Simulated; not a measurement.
# TeIBi, HSE06: a self-consistent calculation at fixed positions

Program: an electronic-structure code (development build), plane waves with its own PAW datasets. The cell is strained, with displaced atoms. It was generated, and needn't be a real material.

## Input

Lengths are in Å, energies in eV and positions fractional. Keys for the starting density, mixing and convergence are left out.

```yaml
crystal:
  lattice:
    - [4.540894, 0.010268, 0.057704]
    - [-2.261554, 3.883018, -0.063966]
    - [0.090751, -0.063768, 6.768946]
  atoms:
    - { symbol: Te, position: [0.667512, 0.333733, 0.447557] }
    - { symbol: I, position: [0.26872, 0.648634, 0.698391] }
    - { symbol: Bi, position: [0.047707, 0.028515, 0.992669] }
kpoints:
  mp_grid: { grid: [3, 3, 2], shift: [0, 0, 0] }
magnetization:
  spin_polarized: false
scf:
  occupations: { method: fermi_dirac, width: 0.0509 }
hamiltonian:
  pseudopotentials: { kind: paw }
  xc: hse06
basis:
  ecutwfc: 420
```

## Result

The hybrid ran on the mesh above. Its free energy and density were then corrected to a 5×5×3 mesh, by adding the change that a PBE run showed between the two meshes.

- Free energy: -26900.1083 eV per cell, -8966.7028 eV per atom (its zero depends on the PAW datasets)
- Valence electrons: 48
- k-points at the start of the run: 10
- Spin: not polarised

Electrons near each atom are the smooth valence density's integral over a sphere (radii in Å: Te 1.40, I 1.40, Bi 1.40). The spheres may overlap, only waves up to 11 Å⁻¹ are summed, and the values aren't ionic charges.

| Atom | Electrons |
|---|---|
| Te 1 | 13.97 |
| I 2 | 14.97 |
| Bi 3 | 12.60 |

Long-wave Fourier components of the smooth valence density, as its integral over the cell times exp(-iG·r), in electrons:

| h k l | d, Å | Re | Im |
|---|---|---|---|
| 0 0 1 | 6.766 | -5.35 | 10.2 |
| 1 0 0 | 3.929 | 2.32 | -5.00 |
| 1 -1 0 | 3.912 | -4.69 | -2.68 |
| 0 1 0 | 3.888 | -3.15 | -1.82 |
| 1 -1 1 | 3.434 | 6.27 | -0.56 |
| 1 0 1 | 3.417 | 27.2 | -6.87 |
| 0 1 -1 | 3.398 | 27.0 | 8.18 |
| 0 0 2 | 3.383 | 8.11 | 0.59 |
| 1 0 -1 | 3.378 | 0.17 | -8.41 |
| 0 1 1 | 3.344 | 4.35 | -0.09 |
| 1 -1 -1 | 3.341 | 25.9 | 10.4 |
| 1 -1 2 | 2.600 | 16.4 | -9.27 |
| 1 0 2 | 2.581 | -5.69 | 9.45 |
| 0 1 -2 | 2.576 | -1.08 | -13.5 |

This state isn't known to be the ground state.
